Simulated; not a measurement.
# O8P2Al2, a composed functional: a self-consistent calculation at fixed positions

Program: an electronic-structure code (development build), plane waves with its own PAW datasets. The cell is a crystal's, with a point defect. It was generated, and needn't be a real material.

## Input

Lengths are in Å, energies in eV and positions fractional. Keys for the starting density, mixing and convergence are left out.

```yaml
crystal:
  lattice:
    - [3.613703, 3.474095, -0.007458]
    - [3.720097, -3.58059, -0.016492]
    - [0.023654, -0.00893, -6.999719]
  atoms:
    - { symbol: O, position: [0.304543, 0.296129, 0.999382] }
    - { symbol: P, position: [0.692371, 0.703074, 0.502596] }
    - { symbol: P, position: [0.567271, 0.251248, 0.056511] }
    - { symbol: O, position: [0.40723, 0.743209, 0.557584] }
    - { symbol: O, position: [0.262099, 0.577662, 0.944019] }
    - { symbol: O, position: [0.725765, 0.403048, 0.438146] }
    - { symbol: Al, position: [0.204901, 0.794818, 0.749883] }
    - { symbol: Al, position: [0.792813, 0.19885, 0.251042] }
    - { symbol: O, position: [0.240792, 0.115382, 0.833429] }
    - { symbol: O, position: [0.740244, 0.873676, 0.339787] }
    - { symbol: O, position: [0.124909, 0.237327, 0.184404] }
    - { symbol: O, position: [0.876072, 0.763632, 0.679002] }
kpoints:
  mp_grid: { grid: [4, 4, 3], shift: [0.0, 0.0, 0.5] }
magnetization:
  spin_polarized: false
scf:
  occupations: { method: fermi_dirac }
  lower_state_search: "off"
hamiltonian:
  pseudopotentials: { kind: paw }
  xc:
    exchange: { pbe: { weight: 1.0, kappa: 0.566, mu: 0.2203 } }
    correlation: pbe
total_charge: 1
basis:
  ecutwfc: 420
```

## Result

- Free energy: -7096.3354 eV per cell, -591.3613 eV per atom (its zero depends on the PAW datasets)
- Energy extrapolated to zero smearing: -7096.2252 eV per cell
- Valence electrons: 63
- k-points at the start of the run: 26
- Spin: not polarised

Electrons near each atom are the smooth valence density's integral over a sphere (radii in Å: O 0.95, P 1.39, Al 1.40). The spheres may overlap, only waves up to 11 Å⁻¹ are summed, and the values aren't ionic charges.

| Atom | Electrons |
|---|---|
| O 1 | 6.04 |
| P 2 | 9.75 |
| P 3 | 6.56 |
| O 4 | 6.02 |
| O 5 | 5.62 |
| O 6 | 5.85 |
| Al 7 | 4.32 |
| Al 8 | 4.47 |
| O 9 | 5.60 |
| O 10 | 6.00 |
| O 11 | 5.57 |
| O 12 | 5.89 |

Long-wave Fourier components of the smooth valence density, as its integral over the cell times exp(-iG·r), in electrons:

| h k l | d, Å | Re | Im |
|---|---|---|---|
| 0 0 1 | 7.000 | -0.52 | 0.45 |
| 0 1 0 | 5.159 | -2.26 | 0.03 |
| 1 0 0 | 5.009 | -3.15 | -3.30 |
| 0 1 1 | 4.166 | -10.9 | -17.2 |
| 0 1 -1 | 4.140 | 9.31 | -17.5 |
| 1 0 1 | 4.079 | 10.8 | -20.7 |
| 1 0 -1 | 4.068 | -7.53 | -20.8 |
| 1 1 0 | 3.666 | -6.85 | -0.28 |
| 1 -1 0 | 3.526 | 11.5 | 2.20 |
| 0 0 2 | 3.500 | 6.40 | 2.84 |
| 1 1 1 | 3.256 | -5.16 | 9.91 |
| 1 1 -1 | 3.239 | -2.57 | 8.35 |
| 1 -1 -1 | 3.152 | -2.55 | 1.10 |
| 1 -1 1 | 3.146 | 10.5 | 0.92 |

This state isn't known to be the ground state.
